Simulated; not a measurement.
# Sc3SnBLu2Tl6, r2SCAN: a self-consistent calculation at fixed positions

Program: an electronic-structure code (development build), plane waves with its own PAW datasets. The cell is a stack of two films. It was generated, and needn't be a real material.

## Input

Lengths are in Å, energies in eV and positions fractional. Keys for the starting density, mixing and convergence are left out.

```yaml
crystal:
  lattice:
    - [4.637124, -0.107263, -0.006121]
    - [0.107263, -4.742873, -0.024521]
    - [-0.019546, 0.078302, 14.253774]
  atoms:
    - { symbol: Sc, position: [0.21893, 0.572513, 0.231472] }
    - { symbol: Sc, position: [0.731726, 0.581687, 0.077578] }
    - { symbol: Sc, position: [0.733051, 0.0971, 0.229127] }
    - { symbol: Sn, position: [0.224612, 0.089592, 0.077927] }
    - { symbol: B, position: [0.736225, 0.587352, 0.230871] }
    - { symbol: Lu, position: [0.502658, 0.049011, 0.585014] }
    - { symbol: Lu, position: [0.500171, 0.056098, 0.904881] }
    - { symbol: Tl, position: [0.493259, 0.551146, 0.425571] }
    - { symbol: Tl, position: [0.504831, 0.543235, 0.745833] }
    - { symbol: Tl, position: [0.00017, 0.548553, 0.58436] }
    - { symbol: Tl, position: [0.996542, 0.542814, 0.903235] }
    - { symbol: Tl, position: [0.989767, 0.050258, 0.423704] }
    - { symbol: Tl, position: [0.005735, 0.051591, 0.745347] }
kpoints:
  mp_grid: { grid: [4, 4, 2], shift: [0.5, 0.0, 0.0] }
magnetization:
  spin_polarized: false
scf:
  occupations: { method: gaussian, width: 0.077 }
  lower_state_search: "off"
hamiltonian:
  pseudopotentials: { kind: paw }
  xc: r2scan
basis:
  ecutwfc: 500
```

## Result

- Free energy: -110858.0912 eV per cell, -8527.5455 eV per atom (its zero depends on the PAW datasets)
- Energy extrapolated to zero smearing: -110858.0799 eV per cell
- Valence electrons: 178
- k-points at the start of the run: 16
- Spin: not polarised

Electrons near each atom are the smooth valence density's integral over a sphere (radii in Å: Sc 1.40, Sn 1.40, B 1.15, Lu 1.40, Tl 1.40). The spheres may overlap, only waves up to 11 Å⁻¹ are summed, and the values aren't ionic charges.

| Atom | Electrons |
|---|---|
| Sc 1 | 9.58 |
| Sc 2 | 9.59 |
| Sc 3 | 9.54 |
| Sn 4 | 12.40 |
| B 5 | 2.86 |
| Lu 6 | 22.76 |
| Lu 7 | 22.81 |
| Tl 8 | 11.33 |
| Tl 9 | 11.37 |
| Tl 10 | 11.37 |
| Tl 11 | 11.42 |
| Tl 12 | 11.35 |
| Tl 13 | 11.40 |

Long-wave Fourier components of the smooth valence density, as its integral over the cell times exp(-iG·r), in electrons:

| h k l | d, Å | Re | Im |
|---|---|---|---|
| 0 0 1 | 14.253 | -0.06 | 18.0 |
| 0 0 2 | 7.127 | 10.5 | -4.55 |
| 0 0 3 | 4.751 | -12.6 | 20.2 |
| 0 1 0 | 4.739 | 19.8 | -10.0 |
| 1 0 0 | 4.633 | -20.7 | 0.69 |
| 0 1 -1 | 4.511 | -3.22 | -14.9 |
| 0 1 1 | 4.483 | 4.87 | 9.94 |
| 1 0 -1 | 4.410 | -0.06 | 10.7 |
| 1 0 1 | 4.404 | 2.12 | -14.7 |
| 0 1 -2 | 3.966 | 12.3 | -2.80 |
| 0 1 2 | 3.927 | 11.7 | -4.53 |
| 1 0 -2 | 3.889 | -8.24 | -1.88 |
| 1 0 2 | 3.881 | -10.7 | -4.08 |
| 0 0 4 | 3.563 | -15.1 | 5.21 |

This state isn't known to be the ground state.
